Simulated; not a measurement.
# Tl2S4In2, RPBE: a self-consistent calculation at fixed positions

Program: an electronic-structure code (development build), plane waves with its own PAW datasets. The cell is a known structure type with other elements put in, at an estimated volume, with no exact symmetry. It was generated, and needn't be a real material.

## Input

Lengths are in Å, energies in eV and positions fractional. Keys for the starting density, mixing and convergence are left out.

```yaml
crystal:
  lattice:
    - [3.90328307, -0.00204554, 0.00080043]
    - [-1.95341318, 3.38192632, 0.00176357]
    - [0.00313298, 0.00977592, 15.26338014]
  atoms:
    - { symbol: Tl, position: [0.325197, 0.675479, 0.506007] }
    - { symbol: S, position: [0.942412, 0.963404, 0.334162] }
    - { symbol: S, position: [0.96327, 0.96226, 0.668288] }
    - { symbol: S, position: [0.300534, 0.653834, 0.167133] }
    - { symbol: S, position: [0.321188, 0.673369, 0.831563] }
    - { symbol: Tl, position: [0.031145, 0.996284, 0.004132] }
    - { symbol: In, position: [0.70748, 0.352206, 0.255525] }
    - { symbol: In, position: [0.681056, 0.374459, 0.739209] }
kpoints:
  mp_grid: { grid: [5, 5, 2], shift: [0.5, 0.0, 0.0] }
magnetization:
  spin_polarized: false
scf:
  occupations: { method: fermi_dirac }
  lower_state_search: "off"
hamiltonian:
  pseudopotentials: { kind: paw }
  xc: rpbe
basis:
  ecutwfc: 420
```

## Result

- Free energy: -37755.5930 eV per cell, -4719.4491 eV per atom (its zero depends on the PAW datasets)
- Energy extrapolated to zero smearing: -37755.5913 eV per cell
- Valence electrons: 76
- k-points at the start of the run: 26
- Spin: not polarised

Electrons near each atom are the smooth valence density's integral over a sphere (radii in Å: Tl 1.40, S 1.32, In 1.40). The spheres may overlap, only waves up to 11 Å⁻¹ are summed, and the values aren't ionic charges.

| Atom | Electrons |
|---|---|
| Tl 1 | 11.13 |
| S 2 | 5.41 |
| S 3 | 5.48 |
| S 4 | 5.36 |
| S 5 | 5.30 |
| Tl 6 | 11.12 |
| In 7 | 11.55 |
| In 8 | 11.57 |

Long-wave Fourier components of the smooth valence density, as the integral over the cell of the density times exp(-iG·r), in electrons:

| h k l | d, Å | Re | Im |
|---|---|---|---|
| 0 0 1 | 15.263 | -1.31 | 0.19 |
| 0 0 2 | 7.632 | -11.1 | -2.15 |
| 0 0 3 | 5.088 | 3.10 | 0.19 |
| 0 0 4 | 3.816 | 27.1 | -0.97 |
| 1 -1 0 | 3.382 | -2.36 | -4.08 |
| 0 1 0 | 3.381 | -3.51 | 1.70 |
| 1 0 0 | 3.379 | 2.22 | 2.91 |
| 1 -1 -1 | 3.302 | 6.00 | -6.62 |
| 0 1 1 | 3.302 | 5.71 | -4.98 |
| 1 -1 1 | 3.302 | 8.54 | -2.93 |
| 0 1 -1 | 3.300 | 8.14 | -3.23 |
| 1 0 1 | 3.300 | 7.99 | -1.05 |
| 1 0 -1 | 3.298 | 6.22 | 2.51 |
| 0 1 2 | 3.093 | 12.7 | 15.6 |

This state isn't known to be the ground state.
